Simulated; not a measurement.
# Fe2F4SrRh, PBE +U: a self-consistent calculation at fixed positions

Program: an electronic-structure code (development build), plane waves with its own PAW datasets. The cell is a stack of two films. It was generated, and needn't be a real material.

## Input

Lengths are in Å, energies in eV and positions fractional. Keys for the starting density, mixing and convergence are left out.

```yaml
crystal:
  lattice:
    - [4.153944, -0.056894, -0.029535]
    - [-0.047426, 3.416051, 0.055605]
    - [-0.060387, 0.136386, 8.524731]
  atoms:
    - { symbol: Fe, position: [0.530691, 0.663088, 0.532274] }
    - { symbol: Fe, position: [0.018343, 0.163624, 0.236785] }
    - { symbol: F, position: [0.821059, 0.675727, 0.115335] }
    - { symbol: F, position: [0.326646, 0.161397, 0.052934] }
    - { symbol: F, position: [0.220851, 0.662423, 0.354592] }
    - { symbol: F, position: [0.73193, 0.174127, 0.413044] }
    - { symbol: Sr, position: [0.860083, 0.760451, 0.895137] }
    - { symbol: Rh, position: [0.366948, 0.252037, 0.699183] }
kpoints:
  mp_grid: { grid: [4, 5, 2], shift: [0.5, 0.0, 0.5] }
magnetization:
  spin_polarized: true
scf:
  occupations: { method: fermi_dirac }
hamiltonian:
  pseudopotentials: { kind: paw }
  xc: pbe
  hubbard: { projectors: atomic, sites: [{ species: Fe, l: d, u_eff: 2.01 }] }
basis:
  ecutwfc: 420
```

## Result

- Free energy: -22139.0450 eV per cell, -2767.3806 eV per atom (its zero depends on the PAW datasets)
- Energy extrapolated to zero smearing: -22139.0260 eV per cell
- Valence electrons: 87
- k-points at the start of the run: 20
- Spin: collinear
- Total spin moment of the cell: about -0.8 μB

Electrons near each atom are the smooth valence density's integral over a sphere (radii in Å: Fe 1.40, F 0.96, Sr 1.40, Rh 1.40). The spheres may overlap, only waves up to 11 Å⁻¹ are summed, and the values aren't ionic charges. The spin moments are the program's own, from other spheres that don't overlap.

| Atom | Electrons | Spin moment, μB |
|---|---|---|
| Fe 1 | 15.78 | -3.27 |
| Fe 2 | 15.36 | 3.31 |
| F 3 | 6.83 | 0.04 |
| F 4 | 6.68 | 0.04 |
| F 5 | 6.74 | 0.00 |
| F 6 | 6.74 | 0.01 |
| Sr 7 | 8.46 | -0.01 |
| Rh 8 | 16.41 | -0.70 |

Long-wave Fourier components of the smooth valence density, as its integral over the cell times exp(-iG·r), in electrons:

| h k l | d, Å | Re | Im |
|---|---|---|---|
| 0 0 1 | 8.521 | -10.1 | -7.04 |
| 0 0 2 | 4.260 | -3.16 | -7.83 |
| 1 0 0 | 4.152 | -4.63 | -3.85 |
| 1 0 -1 | 3.753 | 13.5 | 23.6 |
| 1 0 1 | 3.713 | 22.1 | -20.3 |
| 0 1 0 | 3.414 | 0.20 | -6.45 |
| 0 1 1 | 3.204 | 5.91 | -7.94 |
| 0 1 -1 | 3.135 | 8.52 | 3.03 |
| 1 0 -2 | 2.994 | -11.6 | 1.57 |
| 1 0 2 | 2.954 | -21.9 | 20.2 |
| 0 0 3 | 2.840 | 0.25 | -1.29 |
| 0 1 2 | 2.707 | -12.6 | 21.8 |
| 1 -1 0 | 2.673 | 20.3 | 2.61 |
| 0 1 -2 | 2.623 | -0.78 | 17.8 |

This state isn't known to be the ground state.
